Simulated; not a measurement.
# Si2Pt2Th, a composed functional: a self-consistent calculation at fixed positions

Program: an electronic-structure code (development build), plane waves with its own PAW datasets. The cell is strained, with displaced atoms. It was generated, and needn't be a real material.

## Input

Lengths are in Å, energies in eV and positions fractional. Keys for the starting density, mixing and convergence are left out.

```yaml
crystal:
  lattice:
    - [0.000637, 4.263381, 0.01129]
    - [4.286592, 0.000637, 0.01078]
    - [2.13122, 2.119029, -4.933223]
  atoms:
    - { symbol: Si, position: [0.373329, 0.381582, 0.258421] }
    - { symbol: Si, position: [0.618355, 0.611355, 0.766729] }
    - { symbol: Pt, position: [0.747361, 0.254255, 0.503689] }
    - { symbol: Pt, position: [0.238369, 0.736791, 0.515618] }
    - { symbol: Th, position: [0.01409, 0.000471, 0.999055] }
kpoints:
  mp_grid: { grid: [5, 5, 4], shift: [0.0, 0.5, 0.5] }
magnetization:
  spin_polarized: false
scf:
  occupations: { method: fermi_dirac }
  lower_state_search: "off"
hamiltonian:
  pseudopotentials: { kind: paw }
  xc: { exchange: b88, correlation: lda }
basis:
  ecutwfc: 420
```

## Result

- Free energy: -40009.6501 eV per cell, -8001.9300 eV per atom (its zero depends on the PAW datasets)
- Energy extrapolated to zero smearing: -40009.6026 eV per cell
- Valence electrons: 56
- k-points at the start of the run: 50
- Spin: not polarised

Electrons near each atom are the smooth valence density's integral over a sphere (radii in Å: Si 1.40, Pt 1.40, Th 1.40). The spheres may overlap, only waves up to 11 Å⁻¹ are summed, and the values aren't ionic charges.

| Atom | Electrons |
|---|---|
| Si 1 | 3.81 |
| Si 2 | 3.80 |
| Pt 3 | 17.29 |
| Pt 4 | 17.29 |
| Th 5 | 8.55 |

Long-wave Fourier components of the smooth valence density, as its integral over the cell times exp(-iG·r), in electrons:

| h k l | d, Å | Re | Im |
|---|---|---|---|
| 0 0 1 | 4.944 | -21.8 | 1.83 |
| 0 1 0 | 3.940 | 1.55 | -0.12 |
| 0 1 1 | 3.926 | 3.75 | 0.16 |
| 1 0 0 | 3.922 | 3.86 | -0.58 |
| 1 0 1 | 3.908 | 3.36 | -0.36 |
| 1 1 1 | 3.023 | -15.9 | -0.69 |
| 1 -1 0 | 3.022 | -15.9 | -0.70 |
| 0 1 -1 | 2.619 | 5.36 | 0.22 |
| 1 0 -1 | 2.614 | 2.38 | -0.30 |
| 0 1 2 | 2.607 | 4.05 | -0.14 |
| 1 0 2 | 2.601 | 2.68 | -0.25 |
| 1 1 0 | 2.588 | 21.4 | 1.13 |
| 1 -1 -1 | 2.579 | 21.2 | 1.20 |
| 1 -1 1 | 2.579 | 21.3 | -1.03 |

This state isn't known to be the ground state.
